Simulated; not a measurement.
# Ti2Ge2Nd2, r2SCAN: a self-consistent calculation at fixed positions

Program: an electronic-structure code (development build), plane waves with its own PAW datasets. The cell matches entry 1526896 of the Crystallography Open Database, at 1.046 times its volume per atom.

## Input

Lengths are in Å, energies in eV and positions fractional. Keys for the starting density, mixing and convergence are left out.

```yaml
crystal:
  lattice:
    - [4.172084, 0.0, 0.0]
    - [0.0, 4.172084, 0.0]
    - [0.0, 0.0, 7.954368]
  atoms:
    - { symbol: Ti, position: [0.75, 0.25, 0.0] }
    - { symbol: Ti, position: [0.25, 0.75, 0.0] }
    - { symbol: Ge, position: [0.25, 0.25, 0.225] }
    - { symbol: Ge, position: [0.75, 0.75, 0.775] }
    - { symbol: Nd, position: [0.25, 0.25, 0.652] }
    - { symbol: Nd, position: [0.75, 0.75, 0.348] }
kpoints:
  mp_grid: { grid: [4, 4, 3], shift: [0.5, 0.5, 0.5] }
magnetization:
  spin_polarized: false
scf:
  occupations: { method: fermi_dirac, width: 0.0258 }
  lower_state_search: standard
hamiltonian:
  pseudopotentials: { kind: paw }
  xc: r2scan
basis:
  ecutwfc: 500
```

## Result

- Free energy: -28302.9368 eV per cell, -4717.1561 eV per atom (its zero depends on the PAW datasets)
- Energy extrapolated to zero smearing: -28302.8910 eV per cell
- Valence electrons: 80
- k-points at the start of the run: 24 (the crystal's symmetry wasn't imposed)
- Spin: not polarised

Electrons near each atom are the smooth valence density's integral over a sphere (radii in Å: Ti 1.40, Ge 1.40, Nd 1.40). The spheres may overlap, only waves up to 11 Å⁻¹ are summed, and the values aren't ionic charges.

| Atom | Electrons |
|---|---|
| Ti 1 | 10.78 |
| Ti 2 | 10.78 |
| Ge 3 | 13.16 |
| Ge 4 | 13.16 |
| Nd 5 | 11.52 |
| Nd 6 | 11.52 |

Long-wave Fourier components of the smooth valence density, as its integral over the cell times exp(-iG·r), in electrons:

| h k l | d, Å | Re | Im |
|---|---|---|---|
| 0 0 1 | 7.954 | 12.0 | 0.00 |
| 0 0 2 | 3.977 | -9.68 | 0.00 |
| 0 1 1 | 3.695 | -8.03 | 0.00 |
| 0 1 -1 | 3.695 | 8.03 | 0.00 |
| 1 0 1 | 3.695 | -8.06 | 0.00 |
| 1 0 -1 | 3.695 | 8.06 | 0.00 |
| 1 1 0 | 2.950 | -17.8 | 0.00 |
| 1 -1 0 | 2.950 | 17.8 | 0.00 |
| 0 1 2 | 2.879 | -17.4 | 0.00 |
| 0 1 -2 | 2.879 | 17.4 | 0.00 |
| 1 0 2 | 2.879 | -17.4 | 0.00 |
| 1 0 -2 | 2.879 | 17.4 | 0.00 |
| 1 1 1 | 2.766 | 17.3 | 0.00 |
| 1 1 -1 | 2.766 | 17.3 | 0.00 |

This state isn't known to be the ground state.
